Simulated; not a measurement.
# La3SmO4Br4, a composed functional +U: a self-consistent calculation at fixed positions

Program: an electronic-structure code (development build), plane waves with its own PAW datasets. The cell is a crystal's, with a point defect. It was generated, and needn't be a real material.

## Input

Lengths are in Å, energies in eV and positions fractional. Keys for the starting density, mixing and convergence are left out.

```yaml
crystal:
  lattice:
    - [8.194148, -0.073182, 0.130033]
    - [-0.036591, 4.080695, 0.036339]
    - [4.212504, 0.027925, 7.454802]
  atoms:
    - { symbol: La, position: [0.427748, 0.498368, 0.160291] }
    - { symbol: La, position: [0.921664, 0.487394, 0.173159] }
    - { symbol: La, position: [0.333409, 0.00764, 0.827672] }
    - { symbol: Sm, position: [0.842135, 0.989226, 0.832029], spin: 5.0 }
    - { symbol: O, position: [0.001127, 0.008348, 0.999874] }
    - { symbol: O, position: [0.504102, 0.002902, 0.999888] }
    - { symbol: O, position: [0.246517, 0.516861, 0.003761] }
    - { symbol: O, position: [0.742399, 0.478219, 0.018397] }
    - { symbol: Br, position: [0.185066, 0.484735, 0.634089] }
    - { symbol: Br, position: [0.678799, 0.518308, 0.64011] }
    - { symbol: Br, position: [0.079489, 0.019657, 0.336749] }
    - { symbol: Br, position: [0.562922, 0.981782, 0.374028] }
kpoints:
  mp_grid: { grid: [3, 5, 3], shift: [0.5, 0.5, 0.5] }
magnetization:
  spin_polarized: true
scf:
  occupations: { method: fermi_dirac }
hamiltonian:
  pseudopotentials: { kind: paw }
  xc: { exchange: r2scan, correlation: pbe }
  hubbard:
    sites: [{ species: Sm, l: f, u_eff: 7.48 }]
    projectors: all-electron-ortho-atomic
basis:
  ecutwfc: 500
```

## Result

- Free energy: -40520.3752 eV per cell, -3376.6979 eV per atom (its zero depends on the PAW datasets)
- Energy extrapolated to zero smearing: -40520.3752 eV per cell
- Valence electrons: 101
- k-points at the start of the run: 23
- Spin: collinear
- Total spin moment of the cell: about 5.0 μB

Electrons near each atom are the smooth valence density's integral over a sphere (radii in Å: La 1.40, Sm 1.40, O 0.95, Br 1.40). The spheres may overlap, only waves up to 11 Å⁻¹ are summed, and the values aren't ionic charges. The spin moments are the program's own, from other spheres that don't overlap.

| Atom | Electrons | Spin moment, μB |
|---|---|---|
| La 1 | 8.28 | 0.00 |
| La 2 | 8.23 | 0.00 |
| La 3 | 8.19 | 0.00 |
| Sm 4 | 13.42 | 4.92 |
| O 5 | 5.76 | -0.02 |
| O 6 | 5.75 | -0.02 |
| O 7 | 5.76 | 0.00 |
| O 8 | 5.75 | -0.03 |
| Br 9 | 6.20 | -0.01 |
| Br 10 | 6.19 | -0.01 |
| Br 11 | 6.23 | 0.00 |
| Br 12 | 6.20 | 0.00 |

Eigenvalues of the Hubbard occupation matrices (spin up; spin down):

- Sm 4 4f: 0.01 0.02 0.99 0.99 0.99 0.99 0.99; 0.00 0.00 0.01 0.01 0.01 0.01 0.01

Long-wave Fourier components of the smooth valence density, as its integral over the cell times exp(-iG·r), in electrons:

| h k l | d, Å | Re | Im |
|---|---|---|---|
| 0 0 1 | 7.386 | 28.0 | 3.35 |
| 1 0 1 | 7.261 | -1.10 | 3.83 |
| 1 0 0 | 7.068 | 2.31 | 3.65 |
| 1 0 2 | 4.280 | -6.35 | 1.15 |
| 1 0 -1 | 4.162 | 5.02 | 0.24 |
| 2 0 1 | 4.095 | -4.79 | -0.83 |
| 0 1 0 | 4.080 | 4.84 | -0.60 |
| 0 0 2 | 3.693 | 3.79 | 2.14 |
| 2 0 2 | 3.631 | -4.09 | -9.99 |
| 0 1 1 | 3.599 | 1.52 | 10.5 |
| 1 -1 0 | 3.571 | 3.49 | 4.57 |
| 1 -1 1 | 3.568 | -2.30 | 4.72 |
| 1 1 1 | 3.546 | -1.20 | 3.76 |
| 0 1 -1 | 3.544 | 3.49 | -11.6 |

This state isn't known to be the ground state. An open f shell has many self-consistent states, and a run often ends in a higher one.
